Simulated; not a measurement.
# Bi8Cs8Br, a composed functional: a self-consistent calculation at fixed positions

Program: an electronic-structure code (development build), plane waves with its own PAW datasets. The system is an isolated atom, molecule or cluster in a periodic box.

## Input

Lengths are in Å, energies in eV and positions fractional. Keys for the starting density, mixing and convergence are left out.

```yaml
crystal:
  lattice:
    - [18.669756, 0.0, 0.0]
    - [0.0, 17.326407, 0.0]
    - [0.0, 0.0, 18.004078]
  atoms:
    - { symbol: Bi, position: [0.352002914, 0.675101293, 0.415959136] }
    - { symbol: Bi, position: [0.606588009, 0.722325975, 0.518689795] }
    - { symbol: Bi, position: [0.303997944, 0.497811441, 0.62587595] }
    - { symbol: Bi, position: [0.564355421, 0.541699549, 0.732777591] }
    - { symbol: Cs, position: [0.257694485, 0.573958648, 0.496687438] }
    - { symbol: Cs, position: [0.652045456, 0.641700117, 0.650196564] }
    - { symbol: Bi, position: [0.437708818, 0.449772595, 0.267222409] }
    - { symbol: Bi, position: [0.697465065, 0.497885784, 0.368700643] }
    - { symbol: Cs, position: [0.331265223, 0.554011439, 0.3150775] }
    - { symbol: Cs, position: [0.722139703, 0.623824513, 0.469214349] }
    - { symbol: Bi, position: [0.391369564, 0.277674025, 0.482897539] }
    - { symbol: Bi, position: [0.647637503, 0.327640404, 0.57867876] }
    - { symbol: Br, position: [0.499744537, 0.496208697, 0.498753537] }
    - { symbol: Cs, position: [0.348513704, 0.347169386, 0.349857958] }
    - { symbol: Cs, position: [0.277140701, 0.36792578, 0.530347549] }
    - { symbol: Cs, position: [0.742305515, 0.419850739, 0.501794461] }
    - { symbol: Cs, position: [0.668333877, 0.445907865, 0.684646352] }
kpoints:
  mp_grid: { grid: [1, 1, 1], shift: [0.0, 0.0, 0.0] }
magnetization:
  spin_polarized: false
scf:
  occupations: { method: gaussian, width: 0.0245 }
  lower_state_search: "off"
hamiltonian:
  pseudopotentials: { kind: paw }
  xc: { exchange: { slater: 0.32, rpw86: 0.68 }, correlation: pbe }
basis:
  ecutwfc: 420
```

## Result

- Free energy: -146402.4421 eV per cell, -8611.9084 eV per atom (its zero depends on the PAW datasets)
- Energy extrapolated to zero smearing: -146402.4306 eV per cell
- Valence electrons: 199
- k-points at the start of the run: 1
- Spin: not polarised

Electrons near each atom are the smooth valence density's integral over a sphere (radii in Å: Bi 1.40, Cs 1.40, Br 1.40). The spheres may overlap, only waves up to 11 Å⁻¹ are summed, and the values aren't ionic charges.

| Atom | Electrons |
|---|---|
| Bi 1 | 12.93 |
| Bi 2 | 12.90 |
| Bi 3 | 12.92 |
| Bi 4 | 12.99 |
| Cs 5 | 6.81 |
| Cs 6 | 6.82 |
| Bi 7 | 12.93 |
| Bi 8 | 12.91 |
| Cs 9 | 6.82 |
| Cs 10 | 6.79 |
| Bi 11 | 12.95 |
| Bi 12 | 12.95 |
| Br 13 | 5.87 |
| Cs 14 | 6.82 |
| Cs 15 | 6.82 |
| Cs 16 | 6.82 |
| Cs 17 | 6.85 |

Long-wave Fourier components of the smooth valence density, as its integral over the cell times exp(-iG·r), in electrons:

| h k l | d, Å | Re | Im |
|---|---|---|---|
| 1 0 0 | 18.670 | -107 | 0.06 |
| 0 0 1 | 18.004 | -136 | -0.81 |
| 0 1 0 | 17.326 | -137 | -2.15 |
| 1 0 1 | 12.960 | 40.9 | 0.56 |
| 1 0 -1 | 12.960 | 92.5 | -0.03 |
| 1 1 0 | 12.700 | 59.8 | 0.15 |
| 1 -1 0 | 12.700 | 80.4 | -2.05 |
| 0 1 1 | 12.484 | 82.0 | 1.43 |
| 0 1 -1 | 12.484 | 85.9 | 1.39 |
| 1 1 1 | 10.378 | -8.96 | -0.29 |
| 1 1 -1 | 10.378 | -45.8 | -0.09 |
| 1 -1 1 | 10.378 | -36.2 | 1.28 |
| 1 -1 -1 | 10.378 | -50.3 | 0.20 |
| 2 0 0 | 9.335 | -40.8 | -0.06 |

This state isn't known to be the ground state.
